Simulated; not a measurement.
# InCo, a composed functional: a self-consistent calculation at fixed positions

Program: an electronic-structure code (development build), plane waves with its own PAW datasets. The cell is a known structure type with other elements put in, at an estimated volume. It was generated, and needn't be a real material.

## Input

Lengths are in Å, energies in eV and positions fractional. Keys for the starting density, mixing and convergence are left out.

```yaml
crystal:
  lattice:
    - [0.0, 2.30492, 2.30492]
    - [2.30492, 0.0, 2.30492]
    - [2.30492, 2.30492, 0.0]
  atoms:
    - { symbol: In, position: [0.5, 0.5, 0.5] }
    - { symbol: Co, position: [0.0, 0.0, 0.0] }
kpoints:
  mp_grid: { grid: [7, 7, 7], shift: [0.0, 0.0, 0.0] }
magnetization:
  spin_polarized: false
scf:
  occupations: { method: fermi_dirac, width: 0.0832 }
  lower_state_search: "off"
hamiltonian:
  pseudopotentials: { kind: paw }
  xc:
    exchange: { pbe: { weight: 1.0, kappa: 1.182, mu: 0.1854 } }
    correlation: { pbe: { weight: 1.0, beta: 0.0875 } }
basis:
  ecutwfc: 420
```

## Result

- Free energy: -10674.8764 eV per cell, -5337.4382 eV per atom (its zero depends on the PAW datasets)
- Energy extrapolated to zero smearing: -10674.8630 eV per cell
- Valence electrons: 30
- k-points at the start of the run: 20
- Spin: not polarised

Electrons near each atom are the smooth valence density's integral over a sphere (radii in Å: In 1.40, Co 1.39). The spheres may overlap, only waves up to 11 Å⁻¹ are summed, and the values aren't ionic charges.

| Atom | Electrons |
|---|---|
| In 1 | 12.35 |
| Co 2 | 17.63 |

Long-wave Fourier components of the smooth valence density, as its integral over the cell times exp(-iG·r), in electrons:

| h k l | d, Å | Re | Im |
|---|---|---|---|
| 0 0 1 | 2.662 | 5.15 | 0.00 |
| 0 1 0 | 2.662 | 5.15 | 0.00 |
| 1 0 0 | 2.662 | 5.15 | 0.00 |
| 1 1 1 | 2.662 | 5.15 | 0.00 |
| 0 1 1 | 2.305 | 16.5 | 0.00 |
| 1 0 1 | 2.305 | 16.5 | 0.00 |
| 1 1 0 | 2.305 | 16.5 | 0.00 |
| 0 1 -1 | 1.630 | 11.2 | 0.00 |
| 1 0 -1 | 1.630 | 11.2 | 0.00 |
| 1 1 2 | 1.630 | 11.2 | 0.00 |
| 1 2 1 | 1.630 | 11.2 | 0.00 |
| 1 -1 0 | 1.630 | 11.2 | 0.00 |
| 2 1 1 | 1.630 | 11.2 | 0.00 |
| 0 1 2 | 1.390 | 4.09 | 0.00 |

This state isn't known to be the ground state.
